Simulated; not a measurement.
# Cl4Re2Ag2Se2, a composed functional: a self-consistent calculation at fixed positions

Program: an electronic-structure code (development build), plane waves with its own PAW datasets. The cell is a known structure type with other elements put in, at an estimated volume. It was generated, and needn't be a real material.

## Input

Lengths are in Å, energies in eV and positions fractional. Keys for the starting density, mixing and convergence are left out.

```yaml
crystal:
  lattice:
    - [3.780383, 0.0, 0.0]
    - [1.890192, -6.526897, 0.0]
    - [0.0, 0.0, -8.400429]
  atoms:
    - { symbol: Cl, position: [0.34378, 0.31244, 0.43785] }
    - { symbol: Cl, position: [0.65622, 0.68756, 0.93785] }
    - { symbol: Cl, position: [0.65622, 0.68756, 0.56215] }
    - { symbol: Cl, position: [0.34378, 0.31244, 0.06215] }
    - { symbol: Re, position: [0.29152, 0.41696, 0.75] }
    - { symbol: Re, position: [0.70848, 0.58304, 0.25] }
    - { symbol: Ag, position: [0.0, 0.0, 0.5] }
    - { symbol: Ag, position: [0.0, 0.0, 0.0] }
    - { symbol: Se, position: [0.91903, 0.16194, 0.75] }
    - { symbol: Se, position: [0.08097, 0.83806, 0.25] }
kpoints:
  mp_grid: { grid: [3, 2, 1], shift: [0, 0, 0] }
magnetization:
  spin_polarized: false
scf:
  occupations: { method: gaussian, width: 0.1186 }
hamiltonian:
  pseudopotentials: { kind: paw }
  xc:
    exchange: pbe
    correlation: pbe
    exx: [{ coeff: 0.288, omega: 0.978 }, { coeff: 0.093 }]
basis:
  ecutwfc: 420
```

## Result

The hybrid ran on the mesh above. Its free energy and density were then corrected to a 5×3×2 mesh, by adding the change that a PBE run showed between the two meshes.

- Free energy: -52181.7817 eV per cell, -5218.1782 eV per atom (its zero depends on the PAW datasets)
- Valence electrons: 128
- k-points at the start of the run: 4
- Spin: not polarised

Electrons near each atom are the smooth valence density's integral over a sphere (radii in Å: Cl 1.28, Re 1.40, Ag 1.40, Se 1.40). The spheres may overlap, only waves up to 11 Å⁻¹ are summed, and the values aren't ionic charges.

| Atom | Electrons |
|---|---|
| Cl 1 | 6.16 |
| Cl 2 | 6.16 |
| Cl 3 | 6.16 |
| Cl 4 | 6.16 |
| Re 5 | 13.23 |
| Re 6 | 13.23 |
| Ag 7 | 18.23 |
| Ag 8 | 18.23 |
| Se 9 | 15.40 |
| Se 10 | 15.40 |

Long-wave Fourier components of the smooth valence density, as its integral over the cell times exp(-iG·r), in electrons:

| h k l | d, Å | Re | Im |
|---|---|---|---|
| 0 1 0 | 6.527 | 18.1 | 0.00 |
| 0 1 1 | 5.154 | 27.7 | 0.00 |
| 0 1 -1 | 5.154 | -27.7 | 0.00 |
| 0 0 2 | 4.200 | -2.88 | 0.00 |
| 1 1 0 | 3.631 | 34.9 | 0.00 |
| 1 0 0 | 3.631 | 34.9 | 0.00 |
| 0 1 2 | 3.532 | 27.3 | 0.00 |
| 0 1 -2 | 3.532 | 27.3 | 0.00 |
| 1 1 1 | 3.333 | -1.08 | 0.00 |
| 1 1 -1 | 3.333 | 1.08 | 0.00 |
| 1 0 1 | 3.333 | 1.09 | 0.00 |
| 1 0 -1 | 3.333 | -1.09 | 0.00 |
| 0 2 0 | 3.263 | 14.1 | 0.00 |
| 0 2 1 | 3.042 | 8.88 | 0.00 |

This state isn't known to be the ground state.
